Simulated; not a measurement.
# BeCrF5, r2SCAN: a self-consistent calculation at fixed positions

Program: an electronic-structure code (development build), plane waves with its own PAW datasets. The cell is a crystal's, with a point defect. It was generated, and needn't be a real material.

## Input

Lengths are in Å, energies in eV and positions fractional. Keys for the starting density, mixing and convergence are left out.

```yaml
crystal:
  lattice:
    - [0.013447, 5.371402, 0.061014]
    - [5.494036, 0.013447, 0.041152]
    - [2.722347, 2.645878, -4.104818]
  atoms:
    - { symbol: Be, position: [0.007732, 0.00661, 0.997513] }
    - { symbol: Cr, position: [0.496834, 0.500543, 0.011403] }
    - { symbol: F, position: [0.2446, 0.762404, 0.000328] }
    - { symbol: F, position: [0.778076, 0.773284, 0.99041] }
    - { symbol: F, position: [0.744825, 0.234718, 0.00655] }
    - { symbol: F, position: [0.194708, 0.227828, 0.57151] }
    - { symbol: F, position: [0.794559, 0.77234, 0.445417] }
kpoints:
  mp_grid: { grid: [4, 4, 4], shift: [0.0, 0.5, 0.0] }
magnetization:
  spin_polarized: false
scf:
  occupations: { method: fermi_dirac }
  lower_state_search: "off"
hamiltonian:
  pseudopotentials: { kind: paw }
  xc: r2scan
basis:
  ecutwfc: 500
```

## Result

- Free energy: -7524.4110 eV per cell, -1074.9159 eV per atom (its zero depends on the PAW datasets)
- Energy extrapolated to zero smearing: -7524.2434 eV per cell
- Valence electrons: 51
- k-points at the start of the run: 32
- Spin: not polarised

Electrons near each atom are the smooth valence density's integral over a sphere (radii in Å: Be 1.31, Cr 1.40, F 0.96). The spheres may overlap, only waves up to 11 Å⁻¹ are summed, and the values aren't ionic charges.

| Atom | Electrons |
|---|---|
| Be 1 | 2.29 |
| Cr 2 | 12.80 |
| F 3 | 6.70 |
| F 4 | 6.69 |
| F 5 | 6.69 |
| F 6 | 6.68 |
| F 7 | 6.66 |

Long-wave Fourier components of the smooth valence density, as its integral over the cell times exp(-iG·r), in electrons:

| h k l | d, Å | Re | Im |
|---|---|---|---|
| 0 1 0 | 4.614 | -6.45 | 6.57 |
| 1 0 0 | 4.557 | -5.17 | 6.38 |
| 0 1 1 | 4.551 | -5.56 | 7.16 |
| 1 0 1 | 4.465 | -8.15 | 7.03 |
| 0 0 1 | 4.155 | 18.2 | -0.01 |
| 1 1 1 | 3.849 | 29.5 | 0.96 |
| 1 -1 0 | 3.831 | 16.8 | 0.16 |
| 1 1 0 | 2.862 | 5.08 | 1.96 |
| 1 -1 -1 | 2.824 | -5.30 | -0.94 |
| 1 -1 1 | 2.809 | -6.67 | -0.09 |
| 1 1 2 | 2.787 | 4.37 | 0.67 |
| 0 2 1 | 2.747 | 3.87 | -0.03 |
| 2 0 1 | 2.685 | 3.61 | 0.87 |
| 0 1 -1 | 2.488 | -11.0 | 4.06 |

This state isn't known to be the ground state.
